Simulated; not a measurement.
# Cr4F12, PBE: a self-consistent calculation at fixed positions

Program: an electronic-structure code (development build), plane waves with its own PAW datasets. The cell is a known structure type with other elements put in, at an estimated volume. It was generated, and needn't be a real material.

## Input

Lengths are in Å, energies in eV and positions fractional. Keys for the starting density, mixing and convergence are left out.

```yaml
crystal:
  lattice:
    - [10.372938, 0.0, 0.0]
    - [-2.593235, 1.497206, 4.511604]
    - [2.593235, -4.491617, 0.0]
  atoms:
    - { symbol: Cr, position: [0.0, 0.0, 0.0], spin: 3.0 }
    - { symbol: Cr, position: [0.5, 0.0, 0.0], spin: -3.0 }
    - { symbol: Cr, position: [0.25, 0.5, 0.5], spin: 3.0 }
    - { symbol: Cr, position: [0.75, 0.5, 0.5], spin: -3.0 }
    - { symbol: F, position: [0.072, 0.25, 0.75] }
    - { symbol: F, position: [0.572, 0.25, 0.75] }
    - { symbol: F, position: [0.375, 0.25, 0.356] }
    - { symbol: F, position: [0.875, 0.25, 0.356] }
    - { symbol: F, position: [0.178, 0.25, 0.144] }
    - { symbol: F, position: [0.678, 0.25, 0.144] }
    - { symbol: F, position: [0.428, 0.75, 0.25] }
    - { symbol: F, position: [0.928, 0.75, 0.25] }
    - { symbol: F, position: [0.125, 0.75, 0.644] }
    - { symbol: F, position: [0.625, 0.75, 0.644] }
    - { symbol: F, position: [0.322, 0.75, 0.856] }
    - { symbol: F, position: [0.822, 0.75, 0.856] }
kpoints:
  mp_grid: { grid: [2, 4, 4], shift: [0.0, 0.0, 0.0] }
magnetization:
  spin_polarized: true
scf:
  occupations: { method: fermi_dirac }
hamiltonian:
  pseudopotentials: { kind: paw }
  xc: pbe
basis:
  ecutwfc: 420
```

## Result

- Free energy: -23220.2908 eV per cell, -1451.2682 eV per atom (its zero depends on the PAW datasets)
- Energy extrapolated to zero smearing: -23220.2898 eV per cell
- Valence electrons: 140
- k-points at the start of the run: 20 (the crystal's symmetry wasn't imposed)
- Spin: collinear
- Total spin moment of the cell: about 0.0 μB

Electrons near each atom are the smooth valence density's integral over a sphere (radii in Å: Cr 1.40, F 0.96). The spheres may overlap, only waves up to 11 Å⁻¹ are summed, and the values aren't ionic charges. The spin moments are the program's own, from other spheres that don't overlap.

| Atom | Electrons | Spin moment, μB |
|---|---|---|
| Cr 1 | 13.82 | 2.39 |
| Cr 2 | 13.82 | -2.39 |
| Cr 3 | 13.82 | 2.39 |
| Cr 4 | 13.82 | -2.39 |
| F 5 | 6.72 | 0.03 |
| F 6 | 6.72 | -0.03 |
| F 7 | 6.72 | 0.00 |
| F 8 | 6.72 | 0.00 |
| F 9 | 6.72 | 0.03 |
| F 10 | 6.72 | -0.03 |
| F 11 | 6.72 | 0.00 |
| F 12 | 6.72 | 0.00 |
| F 13 | 6.72 | 0.03 |
| F 14 | 6.72 | -0.03 |
| F 15 | 6.72 | 0.00 |
| F 16 | 6.72 | 0.00 |

Long-wave Fourier components of the smooth valence density, as its integral over the cell times exp(-iG·r), in electrons:

| h k l | d, Å | Re | Im |
|---|---|---|---|
| 0 1 -1 | 3.742 | 54.8 | 0.00 |
| 2 0 1 | 3.742 | 54.8 | 0.00 |
| 2 -1 0 | 3.742 | 54.8 | 0.00 |
| 0 1 1 | 2.703 | 22.5 | 0.00 |
| 2 -2 1 | 2.703 | 22.5 | 0.00 |
| 2 1 0 | 2.703 | 22.5 | 0.00 |
| 2 -1 2 | 2.593 | 6.67 | 0.00 |
| 2 0 -1 | 2.593 | 6.67 | 0.00 |
| 4 -1 1 | 2.593 | 6.67 | 0.00 |
| 0 2 0 | 2.256 | -23.8 | 0.00 |
| 2 -2 2 | 2.248 | 39.4 | 0.00 |
| 2 0 2 | 2.248 | -39.4 | 0.00 |
| 2 1 -1 | 2.248 | -39.4 | 0.01 |
| 2 -1 -1 | 2.248 | 39.4 | 0.00 |

A later search on this cell and these settings reached a state 2.1 meV per atom lower, so the state above isn't the ground state.
